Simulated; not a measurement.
# Sn2CdFeTe4, r2SCAN with spin-orbit coupling: a self-consistent calculation at fixed positions

Program: an electronic-structure code (development build), plane waves with its own PAW datasets. The cell is a known structure type with other elements put in, at an estimated volume. It was generated, and needn't be a real material.

## Input

Lengths are in Å, energies in eV and positions fractional. Keys for the starting density, mixing and convergence are left out.

```yaml
crystal:
  lattice:
    - [-4.112203, 4.112203, 3.522633]
    - [4.112203, -4.112203, 3.522633]
    - [4.112203, 4.112203, -3.522633]
  atoms:
    - { symbol: Sn, position: [0.5, 0.0, 0.5] }
    - { symbol: Sn, position: [0.0, 0.5, 0.5] }
    - { symbol: Cd, position: [0.5, 0.5, 0.0] }
    - { symbol: Fe, position: [0.0, 0.0, 0.0], spin: 4, spin_axis: [0.60481, 0.60481, -0.51809] }
    - { symbol: Te, position: [0.42166, 0.42166, 0.36418] }
    - { symbol: Te, position: [0.57834, 0.94252, 0.0] }
    - { symbol: Te, position: [0.05748, 0.05748, 0.63582] }
    - { symbol: Te, position: [0.94252, 0.57834, 0.0] }
kpoints:
  mp_grid: { grid: [4, 4, 3], shift: [0.5, 0.5, 0.5] }
magnetization:
  noncollinear: true
  spin_orbit: true
scf:
  occupations: { method: fermi_dirac }
hamiltonian:
  pseudopotentials: { kind: paw_fr }
  xc: r2scan
basis:
  ecutwfc: 500
```

## Result

- Free energy: -52735.8570 eV per cell, -6591.9821 eV per atom (its zero depends on the PAW datasets)
- Energy extrapolated to zero smearing: -52735.8178 eV per cell
- Valence electrons: 128
- k-points at the start of the run: 26
- Spin: spinor wavefunctions
- Total spin moment of the cell: about (2.5, 2.5, -2.1) μB

Electrons near each atom are the smooth valence density's integral over a sphere (radii in Å: Sn 1.40, Cd 1.40, Fe 1.40, Te 1.40). The spheres may overlap, only waves up to 11 Å⁻¹ are summed, and the values aren't ionic charges. The spin moments are the program's own, under a smooth weight round each atom that overlaps its neighbours', so an atom can show some of a neighbour's spin and they needn't add up to the total.

| Atom | Electrons | Spin moment (x, y, z), μB |
|---|---|---|
| Sn 1 | 11.91 | 0.00, 0.00, 0.00 |
| Sn 2 | 11.91 | 0.00, 0.00, 0.00 |
| Cd 3 | 18.75 | 0.01, 0.01, -0.01 |
| Fe 4 | 15.08 | 2.00, 2.00, -1.71 |
| Te 5 | 14.12 | 0.03, 0.03, -0.03 |
| Te 6 | 14.12 | 0.03, 0.03, -0.03 |
| Te 7 | 14.12 | 0.03, 0.03, -0.03 |
| Te 8 | 14.12 | 0.03, 0.03, -0.03 |

Long-wave Fourier components of the smooth valence density, as its integral over the cell times exp(-iG·r), in electrons:

| h k l | d, Å | Re | Im |
|---|---|---|---|
| 0 0 1 | 5.816 | 18.0 | 0.00 |
| 1 -1 0 | 5.816 | 18.0 | 0.00 |
| 0 1 0 | 5.351 | -1.80 | 0.00 |
| 0 1 -1 | 5.351 | -1.80 | 0.00 |
| 1 0 0 | 5.351 | -1.80 | 0.00 |
| 1 0 -1 | 5.351 | -1.80 | 0.00 |
| 1 -1 1 | 4.112 | 18.0 | 0.00 |
| 1 -1 -1 | 4.112 | 18.0 | 0.00 |
| 1 1 -1 | 3.523 | 2.81 | 0.00 |
| 0 1 1 | 3.260 | -3.08 | 27.6 |
| 0 1 -2 | 3.260 | -3.08 | 27.6 |
| 1 0 1 | 3.260 | -3.08 | 27.6 |
| 1 0 -2 | 3.260 | -3.08 | 27.6 |
| 1 -2 0 | 3.260 | -3.08 | 27.6 |

This state isn't known to be the ground state.
